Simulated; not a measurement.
# Na2N2O6, PBE: a self-consistent calculation at fixed positions

Program: an electronic-structure code (development build), plane waves with its own PAW datasets. The cell is strained, with displaced atoms. It was generated, and needn't be a real material.

## Input

Lengths are in Å, energies in eV and positions fractional. Keys for the starting density, mixing and convergence are left out.

```yaml
crystal:
  lattice:
    - [5.095142, 0.0371, 0.051715]
    - [-2.515442, 4.258945, -0.072209]
    - [-2.479673, 1.348091, 5.498036]
  atoms:
    - { symbol: Na, position: [0.019859, 0.008018, 0.007151] }
    - { symbol: Na, position: [0.507077, 0.515624, 0.502101] }
    - { symbol: "N", position: [0.253144, 0.767635, 0.743345] }
    - { symbol: "N", position: [0.752649, 0.260567, 0.238862] }
    - { symbol: O, position: [0.498801, 0.740958, 0.754755] }
    - { symbol: O, position: [0.23915, 0.987209, 0.754072] }
    - { symbol: O, position: [0.995486, 0.494662, 0.746723] }
    - { symbol: O, position: [0.500454, 0.255289, 0.257584] }
    - { symbol: O, position: [0.736098, 0.990744, 0.257041] }
    - { symbol: O, position: [0.002988, 0.499193, 0.258713] }
kpoints:
  mp_grid: { grid: [4, 4, 3], shift: [0.0, 0.5, 0.5] }
magnetization:
  spin_polarized: false
scf:
  occupations: { method: fermi_dirac, width: 0.021 }
hamiltonian:
  pseudopotentials: { kind: paw }
  xc: pbe
basis:
  ecutwfc: 420
```

## Result

- Free energy: -7139.2610 eV per cell, -713.9261 eV per atom (its zero depends on the PAW datasets)
- Energy extrapolated to zero smearing: -7139.2610 eV per cell
- Valence electrons: 64
- k-points at the start of the run: 24
- Spin: not polarised

Electrons near each atom are the smooth valence density's integral over a sphere (radii in Å: Na 1.40, N 1.02, O 0.95). The spheres may overlap, only waves up to 11 Å⁻¹ are summed, and the values aren't ionic charges.

| Atom | Electrons |
|---|---|
| Na 1 | 8.38 |
| Na 2 | 8.44 |
| N 3 | 6.78 |
| N 4 | 6.59 |
| O 5 | 5.90 |
| O 6 | 6.22 |
| O 7 | 5.86 |
| O 8 | 5.87 |
| O 9 | 5.98 |
| O 10 | 6.03 |

Long-wave Fourier components of the smooth valence density, as its integral over the cell times exp(-iG·r), in electrons:

| h k l | d, Å | Re | Im |
|---|---|---|---|
| 0 0 1 | 5.537 | -0.52 | -0.22 |
| 1 0 0 | 4.266 | -0.19 | -0.54 |
| 1 -1 -1 | 4.177 | 0.16 | -0.81 |
| 0 1 0 | 4.163 | -0.39 | 0.84 |
| 1 -1 0 | 3.898 | -2.21 | -0.45 |
| 1 0 -1 | 3.881 | -2.40 | -1.52 |
| 0 1 1 | 3.769 | -1.99 | -1.11 |
| 1 0 1 | 3.032 | 27.6 | -0.89 |
| 0 1 -1 | 3.012 | 28.1 | -0.94 |
| 1 -1 -2 | 2.961 | 27.5 | 0.56 |
| 0 0 2 | 2.769 | -17.7 | 0.13 |
| 1 -1 1 | 2.677 | 0.40 | -0.86 |
| 1 0 -2 | 2.644 | 0.06 | 0.30 |
| 0 1 2 | 2.596 | 0.19 | -0.25 |

This state isn't known to be the ground state.
